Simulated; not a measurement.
# O12Bi4Ag4, revPBE: a self-consistent calculation at fixed positions

Program: an electronic-structure code (development build), plane waves with its own PAW datasets. The cell is strained, with displaced atoms. It was generated, and needn't be a real material.

## Input

Lengths are in Å, energies in eV and positions fractional. Keys for the starting density, mixing and convergence are left out.

```yaml
crystal:
  lattice:
    - [8.338634, 4.801376, -0.017368]
    - [-2.777468, 4.797779, -0.045979]
    - [0.012587, -3.241816, 5.300554]
  atoms:
    - { symbol: O, position: [0.270167, 0.196576, 0.79279] }
    - { symbol: O, position: [0.765955, 0.71039, 0.784011] }
    - { symbol: O, position: [0.15652, 0.678925, 0.778638] }
    - { symbol: O, position: [0.637829, 0.19472, 0.770065] }
    - { symbol: O, position: [0.473496, 0.773921, 0.782911] }
    - { symbol: O, position: [0.971064, 0.277086, 0.784042] }
    - { symbol: O, position: [0.217953, 0.291245, 0.210359] }
    - { symbol: O, position: [0.73612, 0.787063, 0.236782] }
    - { symbol: O, position: [0.346427, 0.813167, 0.239908] }
    - { symbol: O, position: [0.849605, 0.297059, 0.214787] }
    - { symbol: O, position: [0.030014, 0.716144, 0.205064] }
    - { symbol: O, position: [0.525763, 0.202438, 0.222089] }
    - { symbol: Bi, position: [0.161335, 0.501525, 0.998136] }
    - { symbol: Bi, position: [0.672413, 0.013445, 0.020413] }
    - { symbol: Bi, position: [0.326246, 0.97206, 0.955798] }
    - { symbol: Bi, position: [0.825969, 0.499173, 0.974141] }
    - { symbol: Ag, position: [0.063297, 0.169577, 0.372998] }
    - { symbol: Ag, position: [0.556754, 0.69677, 0.403529] }
    - { symbol: Ag, position: [0.434632, 0.287757, 0.600619] }
    - { symbol: Ag, position: [0.940761, 0.819036, 0.62328] }
kpoints:
  mp_grid: { grid: [2, 4, 4], shift: [0.0, 0.0, 0.0] }
magnetization:
  spin_polarized: false
scf:
  occupations: { method: fermi_dirac, width: 0.0285 }
  lower_state_search: "off"
hamiltonian:
  pseudopotentials: { kind: paw }
  xc: revpbe
basis:
  ecutwfc: 420
```

## Result

- Free energy: -86818.5562 eV per cell, -4340.9278 eV per atom (its zero depends on the PAW datasets)
- Energy extrapolated to zero smearing: -86818.5525 eV per cell
- Valence electrons: 208
- k-points at the start of the run: 20
- Spin: not polarised

Electrons near each atom are the smooth valence density's integral over a sphere (radii in Å: O 0.95, Bi 1.40, Ag 1.40). The spheres may overlap, only waves up to 11 Å⁻¹ are summed, and the values aren't ionic charges.

| Atom | Electrons |
|---|---|
| O 1 | 5.77 |
| O 2 | 5.73 |
| O 3 | 5.77 |
| O 4 | 5.65 |
| O 5 | 5.72 |
| O 6 | 5.75 |
| O 7 | 5.63 |
| O 8 | 5.63 |
| O 9 | 5.60 |
| O 10 | 5.67 |
| O 11 | 5.74 |
| O 12 | 5.66 |
| Bi 13 | 13.47 |
| Bi 14 | 13.27 |
| Bi 15 | 13.40 |
| Bi 16 | 13.28 |
| Ag 17 | 17.95 |
| Ag 18 | 17.89 |
| Ag 19 | 17.93 |
| Ag 20 | 17.90 |

Long-wave Fourier components of the smooth valence density, as its integral over the cell times exp(-iG·r), in electrons:

| h k l | d, Å | Re | Im |
|---|---|---|---|
| 1 0 0 | 9.197 | 0.78 | -1.30 |
| 1 0 -1 | 5.296 | 4.43 | 1.70 |
| 0 0 1 | 5.274 | 8.21 | 3.54 |
| 0 1 -1 | 4.941 | -1.08 | 0.83 |
| 0 1 0 | 4.874 | 5.94 | 1.02 |
| 1 1 -1 | 4.612 | 8.91 | 2.43 |
| 2 0 0 | 4.598 | 14.9 | -1.10 |
| 1 -1 0 | 4.584 | 11.1 | -1.02 |
| 1 -1 1 | 4.132 | -26.8 | -0.86 |
| 2 0 -1 | 4.117 | -30.9 | -0.59 |
| 1 0 1 | 4.086 | 5.89 | -0.80 |
| 1 1 0 | 4.074 | -27.1 | -1.27 |
| 2 1 -1 | 3.611 | -0.66 | -1.71 |
| 2 -1 0 | 3.611 | 3.97 | 1.85 |

This state isn't known to be the ground state.
